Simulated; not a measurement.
# CH4, PBE: a self-consistent calculation at fixed positions

Program: an electronic-structure code (development build), plane waves with its own PAW datasets. The system is an isolated atom, molecule or cluster in a periodic box.

## Input

Lengths are in Å, energies in eV and positions fractional. Keys for the starting density, mixing and convergence are left out.

```yaml
crystal:
  lattice:
    - [11.034237, 0.0, 0.0]
    - [0.0, 10.572699, 0.0]
    - [0.0, 0.0, 10.910422]
  atoms:
    - { symbol: C, position: [0.518369601, 0.530956686, 0.508443897], spin: 1.0 }
    - { symbol: H, position: [0.57437007, 0.570484505, 0.574854253] }
    - { symbol: H, position: [0.529562501, 0.429515495, 0.52368614] }
    - { symbol: H, position: [0.42562993, 0.560844577, 0.519359437] }
    - { symbol: H, position: [0.552426433, 0.555837834, 0.425145747] }
kpoints:
  mp_grid: { grid: [1, 1, 1], shift: [0.0, 0.0, 0.0] }
magnetization:
  spin_polarized: true
scf:
  occupations: { method: fermi_dirac }
hamiltonian:
  pseudopotentials: { kind: paw }
  xc: pbe
basis:
  ecutwfc: 420
total_charge: 1
```

## Result

- Free energy: -303.5597 eV per cell, -60.7119 eV per atom (its zero depends on the PAW datasets)
- Energy extrapolated to zero smearing: -303.5387 eV per cell
- Valence electrons: 7
- k-points at the start of the run: 1
- Spin: collinear
- Total spin moment of the cell: about 1.0 μB

Electrons near each atom are the smooth valence density's integral over a sphere (radii in Å: C 1.06, H 0.66). The spheres may overlap, only waves up to 11 Å⁻¹ are summed, and the values aren't ionic charges. The spin moments are the program's own, from other spheres that don't overlap.

| Atom | Electrons | Spin moment, μB |
|---|---|---|
| C 1 | 4.53 | 0.11 |
| H 2 | 0.81 | 0.10 |
| H 3 | 0.71 | 0.13 |
| H 4 | 0.83 | 0.03 |
| H 5 | 0.93 | 0.01 |

Long-wave Fourier components of the smooth valence density, as its integral over the cell times exp(-iG·r), in electrons:

| h k l | d, Å | Re | Im |
|---|---|---|---|
| 1 0 0 | 11.034 | -6.54 | 0.79 |
| 0 0 1 | 10.910 | -6.60 | 0.36 |
| 0 1 0 | 10.573 | -6.48 | 1.30 |
| 1 0 1 | 7.758 | 6.14 | -1.04 |
| 1 0 -1 | 7.758 | 6.21 | -0.39 |
| 1 1 0 | 7.634 | 5.93 | -1.92 |
| 1 -1 0 | 7.634 | 6.18 | 0.47 |
| 0 1 1 | 7.593 | 6.09 | -1.54 |
| 0 1 -1 | 7.593 | 6.12 | -0.88 |
| 1 1 1 | 6.255 | -5.58 | 2.07 |
| 1 1 -1 | 6.255 | -5.65 | 1.47 |
| 1 -1 1 | 6.255 | -5.80 | -0.15 |
| 1 -1 -1 | 6.255 | -5.85 | -0.75 |
| 2 0 0 | 5.517 | 5.33 | -1.40 |

This state isn't known to be the ground state.
